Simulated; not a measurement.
# InAsO4, PBE: a self-consistent calculation at fixed positions

Program: an electronic-structure code (development build), plane waves with its own PAW datasets. The cell is a known structure type with other elements put in, at an estimated volume. It was generated, and needn't be a real material.

## Input

Lengths are in Å, energies in eV and positions fractional. Keys for the starting density, mixing and convergence are left out.

```yaml
crystal:
  lattice:
    - [-2.593349, 2.593349, 3.514253]
    - [2.593349, -2.593349, 3.514253]
    - [2.593349, 2.593349, -3.514253]
  atoms:
    - { symbol: In, position: [0.0, 0.0, 0.0] }
    - { symbol: As, position: [0.25, 0.75, 0.5] }
    - { symbol: O, position: [0.389, 0.35, 0.503] }
    - { symbol: O, position: [0.65, 0.153, 0.039] }
    - { symbol: O, position: [0.847, 0.886, 0.497] }
    - { symbol: O, position: [0.114, 0.611, 0.961] }
kpoints:
  mp_grid: { grid: [4, 4, 5], shift: [0.0, 0.0, 0.5] }
magnetization:
  spin_polarized: false
scf:
  occupations: { method: cold, width: 0.0212 }
  lower_state_search: "off"
hamiltonian:
  pseudopotentials: { kind: paw }
  xc: pbe
basis:
  ecutwfc: 420
```

## Result

- Free energy: -12715.0887 eV per cell, -2119.1815 eV per atom (its zero depends on the PAW datasets)
- Energy extrapolated to zero smearing: -12715.0887 eV per cell
- Valence electrons: 52
- k-points at the start of the run: 42
- Spin: not polarised

Electrons near each atom are the smooth valence density's integral over a sphere (radii in Å: In 1.40, As 1.40, O 0.95). The spheres may overlap, only waves up to 11 Å⁻¹ are summed, and the values aren't ionic charges.

| Atom | Electrons |
|---|---|
| In 1 | 11.94 |
| As 2 | 13.56 |
| O 3 | 5.44 |
| O 4 | 5.44 |
| O 5 | 5.44 |
| O 6 | 5.44 |

Long-wave Fourier components of the smooth valence density, as the integral over the cell of the density times exp(-iG·r), in electrons:

| h k l | d, Å | Re | Im |
|---|---|---|---|
| 1 0 0 | 4.173 | 9.11 | -9.80 |
| 0 1 0 | 4.173 | 9.11 | 9.80 |
| 0 1 -1 | 4.173 | 9.11 | -9.80 |
| 1 0 -1 | 4.173 | 9.12 | 9.80 |
| 0 0 1 | 3.667 | -2.44 | 0.00 |
| 1 -1 0 | 3.667 | -2.44 | 0.00 |
| 1 1 -1 | 3.514 | -0.59 | 0.00 |
| 1 -1 1 | 2.593 | 0.12 | 0.00 |
| 1 -1 -1 | 2.593 | 0.12 | 0.00 |
| 0 2 -1 | 2.537 | 15.3 | -15.2 |
| 1 1 0 | 2.537 | 15.3 | 15.2 |
| 1 1 -2 | 2.537 | 15.3 | 15.2 |
| 2 0 -1 | 2.537 | 15.3 | -15.2 |
| 1 0 1 | 2.203 | 7.80 | 8.86 |

This state isn't known to be the ground state.
